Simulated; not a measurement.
# SiRh3Ta, r2SCAN: a self-consistent calculation at fixed positions

Program: an electronic-structure code (development build), plane waves with its own PAW datasets. The cell is a known structure type with other elements put in, then strained and with its atoms displaced. It was generated, and needn't be a real material.

## Input

Lengths are in Å, energies in eV and positions fractional. Keys for the starting density, mixing and convergence are left out.

```yaml
crystal:
  lattice:
    - [4.249434, -0.011521, 0.011145]
    - [-0.011521, 4.202235, -0.005413]
    - [0.011145, -0.005413, 4.205128]
  atoms:
    - { symbol: Si, position: [0.503245, 0.516816, 0.487759] }
    - { symbol: Rh, position: [0.999092, 0.492222, 0.49838] }
    - { symbol: Rh, position: [0.485869, 0.020378, 0.4832] }
    - { symbol: Rh, position: [0.488936, 0.501364, 0.989164] }
    - { symbol: Ta, position: [0.011724, 0.994558, 0.97552] }
kpoints:
  mp_grid: { grid: [4, 4, 4], shift: [0.5, 0.0, 0.0] }
magnetization:
  spin_polarized: false
scf:
  occupations: { method: fermi_dirac }
  lower_state_search: "off"
hamiltonian:
  pseudopotentials: { kind: paw }
  xc: r2scan
basis:
  ecutwfc: 500
```

## Result

- Free energy: -29827.7900 eV per cell, -5965.5580 eV per atom (its zero depends on the PAW datasets)
- Energy extrapolated to zero smearing: -29827.6760 eV per cell
- Valence electrons: 68
- k-points at the start of the run: 32
- Spin: not polarised

Electrons near each atom are the smooth valence density's integral over a sphere (radii in Å: Si 1.40, Rh 1.40, Ta 1.40). The spheres may overlap, only waves up to 11 Å⁻¹ are summed, and the values aren't ionic charges.

| Atom | Electrons |
|---|---|
| Si 1 | 6.13 |
| Rh 2 | 16.73 |
| Rh 3 | 16.77 |
| Rh 4 | 16.76 |
| Ta 5 | 10.74 |

Long-wave Fourier components of the smooth valence density, as its integral over the cell times exp(-iG·r), in electrons:

| h k l | d, Å | Re | Im |
|---|---|---|---|
| 1 0 0 | 4.249 | -6.58 | -2.67 |
| 0 0 1 | 4.205 | -6.68 | 0.57 |
| 0 1 0 | 4.202 | -6.70 | -1.72 |
| 1 0 1 | 2.997 | -3.37 | 1.00 |
| 1 -1 0 | 2.996 | -3.07 | -1.63 |
| 1 0 -1 | 2.981 | -3.44 | -1.74 |
| 1 1 0 | 2.980 | -3.27 | 0.06 |
| 0 1 -1 | 2.976 | -3.02 | 2.75 |
| 0 1 1 | 2.969 | -3.38 | 1.40 |
| 1 -1 1 | 2.446 | 30.0 | 3.91 |
| 1 -1 -1 | 2.434 | 30.2 | -0.65 |
| 1 1 1 | 2.433 | 30.3 | 2.82 |
| 1 1 -1 | 2.429 | 30.2 | -1.77 |
| 2 0 0 | 2.125 | 25.6 | 1.80 |

This state isn't known to be the ground state.
